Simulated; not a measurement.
# Pd2Cu2Ga2S4, a composed functional: a self-consistent calculation at fixed positions

Program: an electronic-structure code (development build), plane waves with its own PAW datasets. The cell is a known structure type with other elements put in, then strained and with its atoms displaced. It was generated, and needn't be a real material.

## Input

Lengths are in Å, energies in eV and positions fractional. Keys for the starting density, mixing and convergence are left out.

```yaml
crystal:
  lattice:
    - [-5.913738, 0.018242, -0.045798]
    - [0.029395, 0.04363, 3.764204]
    - [-0.010047, 8.099138, 1.974311]
  atoms:
    - { symbol: Pd, position: [0.761293, 0.927911, 0.351012] }
    - { symbol: Pd, position: [0.241584, 0.198309, 0.665548] }
    - { symbol: Cu, position: [0.797388, 0.550751, 0.89584] }
    - { symbol: Cu, position: [0.239119, 0.525922, 0.081792] }
    - { symbol: Ga, position: [0.141327, 0.840845, 0.459095] }
    - { symbol: Ga, position: [0.628426, 0.27103, 0.544508] }
    - { symbol: S, position: [0.338528, 0.597593, 0.812967] }
    - { symbol: S, position: [0.828779, 0.43485, 0.189108] }
    - { symbol: S, position: [0.33562, 0.941799, 0.248073] }
    - { symbol: S, position: [0.861715, 0.175207, 0.769154] }
kpoints:
  mp_grid: { grid: [2, 3, 2], shift: [0, 0, 0] }
magnetization:
  spin_polarized: false
scf:
  occupations: { method: cold, width: 0.0433 }
hamiltonian:
  pseudopotentials: { kind: paw }
  xc: { preset: r2scan0, exx: 0.37 }
basis:
  ecutwfc: 500
```

## Result

The hybrid ran on the mesh above. Its free energy and density were then corrected to a 3×5×3 mesh, by adding the change that an r2SCAN run showed between the two meshes.

- Free energy: -38424.0229 eV per cell, -3842.4023 eV per atom (its zero depends on the PAW datasets)
- Valence electrons: 124
- k-points at the start of the run: 8
- Spin: not polarised

Electrons near each atom are the smooth valence density's integral over a sphere (radii in Å: Pd 1.40, Cu 1.40, Ga 1.40, S 1.32). The spheres may overlap, only waves up to 11 Å⁻¹ are summed, and the values aren't ionic charges.

| Atom | Electrons |
|---|---|
| Pd 1 | 17.74 |
| Pd 2 | 17.73 |
| Cu 3 | 18.86 |
| Cu 4 | 18.55 |
| Ga 5 | 12.35 |
| Ga 6 | 12.06 |
| S 7 | 5.44 |
| S 8 | 5.54 |
| S 9 | 5.53 |
| S 10 | 5.68 |

Long-wave Fourier components of the smooth valence density, as its integral over the cell times exp(-iG·r), in electrons:

| h k l | d, Å | Re | Im |
|---|---|---|---|
| 0 0 1 | 8.076 | -6.85 | 3.28 |
| 1 0 0 | 5.913 | 8.02 | -1.69 |
| 1 0 1 | 4.786 | 6.94 | -2.73 |
| 1 0 -1 | 4.756 | 2.45 | -1.59 |
| 0 0 2 | 4.038 | 6.41 | 3.41 |
| 0 1 1 | 3.684 | -20.9 | -0.17 |
| 0 1 0 | 3.646 | -11.4 | -2.03 |
| 1 0 2 | 3.345 | -39.2 | 6.52 |
| 1 0 -2 | 3.325 | 40.2 | -10.6 |
| 1 -1 -1 | 3.146 | -23.7 | 3.32 |
| 1 -1 0 | 3.127 | 0.24 | -7.33 |
| 0 1 2 | 3.118 | -40.6 | 15.9 |
| 1 1 1 | 3.107 | 8.39 | -14.6 |
| 1 1 0 | 3.081 | -1.59 | 10.9 |

This state isn't known to be the ground state.
